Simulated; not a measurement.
# Cd4P6Au2, r2SCAN: a self-consistent calculation at fixed positions

Program: an electronic-structure code (development build), plane waves with its own PAW datasets. The cell is a known structure type with other elements put in, then strained and with its atoms displaced. It was generated, and needn't be a real material.

## Input

Lengths are in Å, energies in eV and positions fractional. Keys for the starting density, mixing and convergence are left out.

```yaml
crystal:
  lattice:
    - [3.759581, 4.259388, -0.134296]
    - [3.63099, -4.145827, 0.056346]
    - [1.217034, 0.168894, -6.963802]
  atoms:
    - { symbol: Cd, position: [0.143455, 0.867019, 0.999959] }
    - { symbol: Cd, position: [0.864042, 0.129898, 0.494123] }
    - { symbol: Cd, position: [0.638074, 0.357441, 0.929361] }
    - { symbol: Cd, position: [0.345606, 0.640166, 0.425891] }
    - { symbol: P, position: [0.1809, 0.104314, 0.663857] }
    - { symbol: P, position: [0.10698, 0.197245, 0.175621] }
    - { symbol: P, position: [0.045012, 0.461873, 0.948803] }
    - { symbol: P, position: [0.455829, 0.024215, 0.45647] }
    - { symbol: P, position: [0.434054, 0.349193, 0.233503] }
    - { symbol: P, position: [0.346577, 0.442861, 0.743529] }
    - { symbol: Au, position: [0.620238, 0.872871, 0.931006] }
    - { symbol: Au, position: [0.864978, 0.621771, 0.435925] }
kpoints:
  mp_grid: { grid: [3, 4, 3], shift: [0.0, 0.0, 0.0] }
magnetization:
  spin_polarized: false
scf:
  occupations: { method: fermi_dirac }
  lower_state_search: "off"
hamiltonian:
  pseudopotentials: { kind: paw }
  xc: r2scan
basis:
  ecutwfc: 500
```

## Result

- Free energy: -63950.7282 eV per cell, -5329.2274 eV per atom (its zero depends on the PAW datasets)
- Energy extrapolated to zero smearing: -63950.7195 eV per cell
- Valence electrons: 148
- k-points at the start of the run: 19
- Spin: not polarised

Electrons near each atom are the smooth valence density's integral over a sphere (radii in Å: Cd 1.40, P 1.39, Au 1.40). The spheres may overlap, only waves up to 11 Å⁻¹ are summed, and the values aren't ionic charges.

| Atom | Electrons |
|---|---|
| Cd 1 | 19.16 |
| Cd 2 | 19.15 |
| Cd 3 | 19.28 |
| Cd 4 | 19.38 |
| P 5 | 5.14 |
| P 6 | 5.22 |
| P 7 | 5.22 |
| P 8 | 5.22 |
| P 9 | 5.26 |
| P 10 | 5.19 |
| Au 11 | 17.91 |
| Au 12 | 17.90 |

Long-wave Fourier components of the smooth valence density, as its integral over the cell times exp(-iG·r), in electrons:

| h k l | d, Å | Re | Im |
|---|---|---|---|
| 0 0 1 | 6.946 | -0.09 | -0.48 |
| 1 0 0 | 5.556 | -0.97 | 9.65 |
| 0 1 0 | 5.434 | -0.10 | 11.7 |
| 1 0 1 | 4.745 | -24.4 | -10.1 |
| 0 1 1 | 4.522 | 20.8 | 7.58 |
| 1 -1 0 | 4.198 | -6.59 | 0.44 |
| 0 1 -1 | 4.073 | 4.77 | -6.08 |
| 1 0 -1 | 4.022 | -6.20 | 5.06 |
| 1 -1 1 | 3.665 | 0.66 | -27.9 |
| 1 1 0 | 3.633 | 27.6 | -0.52 |
| 1 -1 -1 | 3.525 | -1.82 | -28.1 |
| 1 1 1 | 3.490 | 0.40 | -2.10 |
| 0 0 2 | 3.473 | 61.8 | 41.8 |
| 1 0 2 | 3.196 | -6.49 | -0.53 |

This state isn't known to be the ground state.
